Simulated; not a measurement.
# Er4N4, a composed functional: a self-consistent calculation at fixed positions

Program: an electronic-structure code (development build), plane waves with its own PAW datasets. The cell is strained, with displaced atoms. It was generated, and needn't be a real material.

## Input

Lengths are in Å, energies in eV and positions fractional. Keys for the starting density, mixing and convergence are left out.

```yaml
crystal:
  lattice:
    - [-0.031431, 0.007376, 4.835555]
    - [4.750256, 0.041369, -0.031431]
    - [2.400781, 4.816117, 2.409438]
  atoms:
    - { symbol: Er, position: [0.013663, 0.990028, 0.004282] }
    - { symbol: Er, position: [0.516509, 0.499645, 0.999504] }
    - { symbol: Er, position: [0.735824, 0.256401, 0.499915] }
    - { symbol: Er, position: [0.256114, 0.751612, 0.493146] }
    - { symbol: "N", position: [0.243617, 0.244135, 0.500204] }
    - { symbol: "N", position: [0.748202, 0.734742, 0.513772] }
    - { symbol: "N", position: [0.500316, 0.993283, 0.006005] }
    - { symbol: "N", position: [0.988758, 0.490281, 0.997484] }
kpoints:
  mp_grid: { grid: [4, 4, 4], shift: [0.0, 0.0, 0.0] }
magnetization:
  spin_polarized: false
scf:
  occupations: { method: fermi_dirac }
hamiltonian:
  pseudopotentials: { kind: paw }
  xc: { exchange: r2scan, correlation: pbe }
basis:
  ecutwfc: 500
```

## Result

- Free energy: -49931.2672 eV per cell, -6241.4084 eV per atom (its zero depends on the PAW datasets)
- Energy extrapolated to zero smearing: -49930.6255 eV per cell
- Valence electrons: 108
- k-points at the start of the run: 36
- Spin: not polarised

Electrons near each atom are the smooth valence density's integral over a sphere (radii in Å: Er 1.40, N 1.02). The spheres may overlap, only waves up to 11 Å⁻¹ are summed, and the values aren't ionic charges.

| Atom | Electrons |
|---|---|
| Er 1 | 20.12 |
| Er 2 | 20.17 |
| Er 3 | 20.13 |
| Er 4 | 20.14 |
| N 5 | 4.90 |
| N 6 | 4.91 |
| N 7 | 4.91 |
| N 8 | 4.90 |

Long-wave Fourier components of the smooth valence density, as its integral over the cell times exp(-iG·r), in electrons:

| h k l | d, Å | Re | Im |
|---|---|---|---|
| 0 0 1 | 4.791 | 0.02 | -0.92 |
| 1 0 1 | 4.322 | 0.94 | 0.43 |
| 1 0 0 | 4.311 | -2.09 | 0.58 |
| 0 1 1 | 4.285 | 1.15 | 0.20 |
| 0 1 0 | 4.226 | -0.81 | 0.95 |
| 1 -1 0 | 3.411 | -0.14 | -5.74 |
| 1 1 1 | 3.366 | -0.04 | -3.20 |
| 1 -1 -1 | 2.792 | 41.6 | -2.37 |
| 1 1 2 | 2.773 | 41.6 | -1.61 |
| 1 -1 1 | 2.765 | 41.3 | -1.08 |
| 1 1 0 | 2.736 | 41.3 | -2.86 |
| 0 1 2 | 2.672 | -1.17 | -0.42 |
| 1 0 2 | 2.669 | 0.00 | -0.05 |
| 1 0 -1 | 2.661 | 2.50 | 0.70 |

This state isn't known to be the ground state.
